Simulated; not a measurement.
# Li7Cl8, PBEsol: a self-consistent calculation at fixed positions

Program: an electronic-structure code (development build), plane waves with its own PAW datasets. The cell is a crystal's, with a point defect. It was generated, and needn't be a real material.

## Input

Lengths are in Å, energies in eV and positions fractional. Keys for the starting density, mixing and convergence are left out.

```yaml
crystal:
  lattice:
    - [0.0, 5.21180902, 5.21180902]
    - [5.21180902, 0.0, 5.21180902]
    - [5.21180902, 5.21180902, 0.0]
  atoms:
    - { symbol: Li, position: [0.0, 0.0, 0.5] }
    - { symbol: Li, position: [0.0, 0.5, 0.0] }
    - { symbol: Li, position: [0.0, 0.5, 0.5] }
    - { symbol: Li, position: [0.5, 0.0, 0.0] }
    - { symbol: Li, position: [0.5, 0.0, 0.5] }
    - { symbol: Li, position: [0.5, 0.5, 0.0] }
    - { symbol: Li, position: [0.5, 0.5, 0.5] }
    - { symbol: Cl, position: [0.25, 0.25, 0.25] }
    - { symbol: Cl, position: [0.250951222, 0.250951222, 0.749048778], spin: 0.1667 }
    - { symbol: Cl, position: [0.250951222, 0.749048778, 0.250951222], spin: 0.1667 }
    - { symbol: Cl, position: [0.250951222, 0.749048778, 0.749048778], spin: 0.1667 }
    - { symbol: Cl, position: [0.749048778, 0.250951222, 0.250951222], spin: 0.1667 }
    - { symbol: Cl, position: [0.749048778, 0.250951222, 0.749048778], spin: 0.1667 }
    - { symbol: Cl, position: [0.749048778, 0.749048778, 0.250951222], spin: 0.1667 }
    - { symbol: Cl, position: [0.75, 0.75, 0.75] }
kpoints:
  mp_grid: { grid: [3, 3, 3], shift: [0.0, 0.0, 0.0] }
magnetization:
  spin_polarized: true
scf:
  occupations: { method: fermi_dirac }
hamiltonian:
  pseudopotentials: { kind: paw }
  xc: pbesol
basis:
  ecutwfc: 420
```

## Result

- Free energy: -9931.9351 eV per cell, -662.1290 eV per atom (its zero depends on the PAW datasets)
- Energy extrapolated to zero smearing: -9931.8018 eV per cell
- Valence electrons: 77
- k-points at the start of the run: 4
- Spin: collinear, with every site's spin moment under 0.01 μB

Electrons near each atom are the smooth valence density's integral over a sphere (radii in Å: Li 1.40, Cl 1.28). The spheres may overlap, only waves up to 11 Å⁻¹ are summed, and the values aren't ionic charges.

| Atom | Electrons |
|---|---|
| Li 1 | 2.59 |
| Li 2 | 2.59 |
| Li 3 | 2.59 |
| Li 4 | 2.59 |
| Li 5 | 2.59 |
| Li 6 | 2.59 |
| Li 7 | 2.63 |
| Cl 8 | 6.21 |
| Cl 9 | 6.16 |
| Cl 10 | 6.16 |
| Cl 11 | 6.16 |
| Cl 12 | 6.16 |
| Cl 13 | 6.16 |
| Cl 14 | 6.16 |
| Cl 15 | 6.21 |

Long-wave Fourier components of the smooth valence density, as its integral over the cell times exp(-iG·r), in electrons:

| h k l | d, Å | Re | Im |
|---|---|---|---|
| 0 0 1 | 6.018 | -2.65 | 0.00 |
| 0 1 0 | 6.018 | -2.65 | 0.00 |
| 1 0 0 | 6.018 | -2.65 | 0.00 |
| 1 1 1 | 6.018 | -2.65 | 0.00 |
| 0 1 1 | 5.212 | -2.25 | 0.00 |
| 1 0 1 | 5.212 | -2.25 | 0.00 |
| 1 1 0 | 5.212 | -2.25 | 0.00 |
| 0 1 -1 | 3.685 | -1.93 | 0.00 |
| 1 0 -1 | 3.685 | -1.93 | 0.00 |
| 1 1 2 | 3.685 | -1.93 | 0.00 |
| 1 2 1 | 3.685 | -1.93 | 0.00 |
| 1 -1 0 | 3.685 | -1.93 | 0.00 |
| 2 1 1 | 3.685 | -1.93 | 0.00 |
| 0 1 2 | 3.143 | -1.78 | 0.00 |

This state isn't known to be the ground state.
